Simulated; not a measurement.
# In4Pd4, a composed functional: a self-consistent calculation at fixed positions

Program: an electronic-structure code (development build), plane waves with its own PAW datasets. The cell is a known structure type with other elements put in, then strained and with its atoms displaced. It was generated, and needn't be a real material.

## Input

Lengths are in Å, energies in eV and positions fractional. Keys for the starting density, mixing and convergence are left out.

```yaml
crystal:
  lattice:
    - [6.32974, 0.03057, -0.02153]
    - [0.018701, 3.748722, -0.025775]
    - [-0.020881, -0.040866, 6.16068]
  atoms:
    - { symbol: In, position: [0.579894, 0.205625, 0.187427] }
    - { symbol: In, position: [0.893651, 0.246473, 0.684169] }
    - { symbol: In, position: [0.110528, 0.648121, 0.343799] }
    - { symbol: In, position: [0.435112, 0.710981, 0.868883] }
    - { symbol: Pd, position: [0.18907, 0.273368, 0.063827] }
    - { symbol: Pd, position: [0.324723, 0.269771, 0.47716] }
    - { symbol: Pd, position: [0.68732, 0.675752, 0.466205] }
    - { symbol: Pd, position: [0.782191, 0.834244, 0.996451] }
kpoints:
  mp_grid: { grid: [3, 5, 3], shift: [0.0, 0.0, 0.0] }
magnetization:
  spin_polarized: false
scf:
  occupations: { method: methfessel_paxton, width: 0.0601 }
  lower_state_search: "off"
hamiltonian:
  pseudopotentials: { kind: paw }
  xc: { exchange: { slater: 0.81, rpw86: 0.19 }, correlation: pbesol }
basis:
  ecutwfc: 420
```

## Result

- Free energy: -49205.0574 eV per cell, -6150.6322 eV per atom (its zero depends on the PAW datasets)
- Energy extrapolated to zero smearing: -49205.0568 eV per cell
- Valence electrons: 124
- k-points at the start of the run: 23
- Spin: not polarised

Electrons near each atom are the smooth valence density's integral over a sphere (radii in Å: In 1.40, Pd 1.40). The spheres may overlap, only waves up to 11 Å⁻¹ are summed, and the values aren't ionic charges.

| Atom | Electrons |
|---|---|
| In 1 | 12.16 |
| In 2 | 11.61 |
| In 3 | 12.23 |
| In 4 | 11.70 |
| Pd 5 | 17.58 |
| Pd 6 | 17.77 |
| Pd 7 | 17.45 |
| Pd 8 | 17.67 |

Long-wave Fourier components of the smooth valence density, as its integral over the cell times exp(-iG·r), in electrons:

| h k l | d, Å | Re | Im |
|---|---|---|---|
| 1 0 0 | 6.329 | -6.95 | 2.08 |
| 0 0 1 | 6.160 | 0.40 | -12.8 |
| 1 0 -1 | 4.429 | 11.4 | -0.44 |
| 1 0 1 | 4.400 | -4.98 | 3.94 |
| 0 1 0 | 3.748 | -7.80 | -4.75 |
| 1 1 0 | 3.239 | -27.2 | 6.29 |
| 0 1 -1 | 3.221 | 18.2 | -0.18 |
| 1 -1 0 | 3.212 | 26.4 | 11.9 |
| 0 1 1 | 3.183 | 8.92 | 5.62 |
| 2 0 0 | 3.165 | -22.9 | -3.51 |
| 0 0 2 | 3.080 | 28.1 | 3.98 |
| 1 1 -1 | 2.885 | -20.4 | -8.40 |
| 1 -1 1 | 2.857 | -14.1 | 13.2 |
| 1 1 1 | 2.849 | 19.1 | 16.8 |

This state isn't known to be the ground state.
